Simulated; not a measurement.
# La2Se4V2O2, PBEsol +U: a self-consistent calculation at fixed positions

Program: an electronic-structure code (development build), plane waves with its own PAW datasets. The cell is strained, with displaced atoms. It was generated, and needn't be a real material.

## Input

Lengths are in Å, energies in eV and positions fractional. Keys for the starting density, mixing and convergence are left out.

```yaml
crystal:
  lattice:
    - [-0.039592, 3.798991, -0.057039]
    - [5.726489, -1.959162, 0.016686]
    - [0.044558, 0.123549, -8.347476]
  atoms:
    - { symbol: La, position: [0.229203, 0.457763, 0.803915] }
    - { symbol: La, position: [0.775924, 0.54008, 0.198131] }
    - { symbol: Se, position: [0.955298, 0.910083, 0.795152] }
    - { symbol: Se, position: [0.046495, 0.094925, 0.196374] }
    - { symbol: Se, position: [0.641665, 0.276742, 0.538138] }
    - { symbol: Se, position: [0.364337, 0.72004, 0.46516] }
    - { symbol: V, position: [0.503874, 0.002032, 0.003817], spin: 2.0 }
    - { symbol: V, position: [0.00013, 0.997934, 0.499151], spin: 2.0 }
    - { symbol: O, position: [0.660599, 0.329539, 0.941753] }
    - { symbol: O, position: [0.337145, 0.67261, 0.055849] }
kpoints:
  mp_grid: { grid: [5, 3, 2], shift: [0.5, 0.5, 0.0] }
magnetization:
  spin_polarized: true
scf:
  occupations: { method: methfessel_paxton, width: 0.0916 }
hamiltonian:
  pseudopotentials: { kind: paw }
  xc: pbesol
  hubbard:
    projectors: all-electron-ortho-atomic
    sites:
      - { species: V, l: d, u_eff: 4.13 }
      - { species: Se, l: p, u_eff: 0.0 }
    v: [{ species: [V, Se], l: [d, p], v: 1.54, r_cut: 2.957 }]
basis:
  ecutwfc: 420
```

## Result

- Free energy: -40922.2482 eV per cell, -4092.2248 eV per atom (its zero depends on the PAW datasets)
- Energy extrapolated to zero smearing: -40922.2482 eV per cell
- Valence electrons: 124
- k-points at the start of the run: 16
- Spin: collinear
- Total spin moment of the cell: about 4.0 μB

Electrons near each atom are the smooth valence density's integral over a sphere (radii in Å: La 1.40, Se 1.40, V 1.40, O 0.95). The spheres may overlap, only waves up to 11 Å⁻¹ are summed, and the values aren't ionic charges. The spin moments are the program's own, from other spheres that don't overlap.

| Atom | Electrons | Spin moment, μB |
|---|---|---|
| La 1 | 8.32 | 0.01 |
| La 2 | 8.30 | 0.01 |
| Se 3 | 15.20 | -0.04 |
| Se 4 | 15.23 | -0.04 |
| Se 5 | 15.22 | -0.04 |
| Se 6 | 15.22 | -0.04 |
| V 7 | 12.54 | 1.48 |
| V 8 | 12.26 | 1.75 |
| O 9 | 5.75 | 0.00 |
| O 10 | 5.74 | 0.00 |

Long-wave Fourier components of the smooth valence density, as its integral over the cell times exp(-iG·r), in electrons:

| h k l | d, Å | Re | Im |
|---|---|---|---|
| 0 0 1 | 8.345 | -3.28 | 0.25 |
| 0 1 0 | 5.706 | 20.4 | -0.49 |
| 0 1 1 | 4.727 | 1.01 | -0.66 |
| 0 1 -1 | 4.693 | 3.65 | -0.87 |
| 0 0 2 | 4.172 | 20.3 | -1.71 |
| 1 -1 0 | 3.626 | 3.93 | 0.57 |
| 1 0 0 | 3.580 | 3.91 | 0.32 |
| 0 1 2 | 3.381 | -8.55 | -1.12 |
| 1 -1 1 | 3.358 | 3.89 | 0.37 |
| 0 1 -2 | 3.355 | 12.7 | 1.43 |
| 1 0 1 | 3.328 | -4.86 | -0.23 |
| 1 -1 -1 | 3.294 | -5.15 | -0.34 |
| 1 0 -1 | 3.254 | 3.89 | -0.45 |
| 0 2 0 | 2.853 | 6.29 | -0.51 |

This state isn't known to be the ground state.
